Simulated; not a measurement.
# Br2K2F8, a composed functional: a self-consistent calculation at fixed positions

Program: an electronic-structure code (development build), plane waves with its own PAW datasets. The cell is strained, with displaced atoms. It was generated, and needn't be a real material.

## Input

Lengths are in Å, energies in eV and positions fractional. Keys for the starting density, mixing and convergence are left out.

```yaml
crystal:
  lattice:
    - [0.014413, 6.253811, 0.015554]
    - [6.24138, 0.014413, 0.000747]
    - [3.127219, 3.120023, -5.567232]
  atoms:
    - { symbol: Br, position: [0.535569, 0.990494, 0.976809] }
    - { symbol: Br, position: [0.008055, 0.514559, 0.981307] }
    - { symbol: K, position: [0.763952, 0.782642, 0.477055] }
    - { symbol: K, position: [0.259552, 0.282615, 0.470798] }
    - { symbol: F, position: [0.507719, 0.026461, 0.24458] }
    - { symbol: F, position: [0.015439, 0.222682, 0.239554] }
    - { symbol: F, position: [0.208464, 0.746945, 0.232467] }
    - { symbol: F, position: [0.769485, 0.558117, 0.234663] }
    - { symbol: F, position: [0.951184, 0.78415, 0.747387] }
    - { symbol: F, position: [0.437292, 0.951167, 0.77557] }
    - { symbol: F, position: [0.251413, 0.496912, 0.755628] }
    - { symbol: F, position: [0.825971, 0.30218, 0.71543] }
kpoints:
  mp_grid: { grid: [4, 4, 3], shift: [0.0, 0.5, 0.0] }
magnetization:
  spin_polarized: false
scf:
  occupations: { method: fermi_dirac }
  lower_state_search: "off"
hamiltonian:
  pseudopotentials: { kind: paw }
  xc: { exchange: { rpw86: 0.89, b88: 0.11 }, correlation: lyp }
basis:
  ecutwfc: 420
```

## Result

- Free energy: -15262.7771 eV per cell, -1271.8981 eV per atom (its zero depends on the PAW datasets)
- Energy extrapolated to zero smearing: -15262.7769 eV per cell
- Valence electrons: 88
- k-points at the start of the run: 24
- Spin: not polarised

Electrons near each atom are the smooth valence density's integral over a sphere (radii in Å: Br 1.40, K 1.40, F 0.96). The spheres may overlap, only waves up to 11 Å⁻¹ are summed, and the values aren't ionic charges.

| Atom | Electrons |
|---|---|
| Br 1 | 6.15 |
| Br 2 | 6.96 |
| K 3 | 7.84 |
| K 4 | 7.81 |
| F 5 | 6.64 |
| F 6 | 6.66 |
| F 7 | 6.60 |
| F 8 | 6.69 |
| F 9 | 6.66 |
| F 10 | 6.65 |
| F 11 | 6.77 |
| F 12 | 6.60 |

Long-wave Fourier components of the smooth valence density, as its integral over the cell times exp(-iG·r), in electrons:

| h k l | d, Å | Re | Im |
|---|---|---|---|
| 0 0 1 | 5.575 | -2.66 | -1.31 |
| 1 0 0 | 5.466 | 6.04 | -0.48 |
| 0 1 0 | 5.447 | 0.31 | 4.12 |
| 0 1 1 | 5.446 | -0.34 | 0.52 |
| 1 0 1 | 5.443 | -0.54 | -0.67 |
| 1 1 1 | 4.428 | -9.68 | -0.06 |
| 1 -1 0 | 4.407 | -13.5 | 1.48 |
| 1 1 0 | 3.474 | -20.6 | -0.41 |
| 1 -1 -1 | 3.463 | -14.6 | 1.33 |
| 1 1 2 | 3.461 | -16.1 | -0.86 |
| 1 -1 1 | 3.452 | -20.6 | -3.61 |
| 1 0 -1 | 3.202 | -1.89 | -1.79 |
| 0 1 -1 | 3.194 | 1.72 | 4.04 |
| 0 1 2 | 3.193 | -1.75 | 0.01 |

This state isn't known to be the ground state.
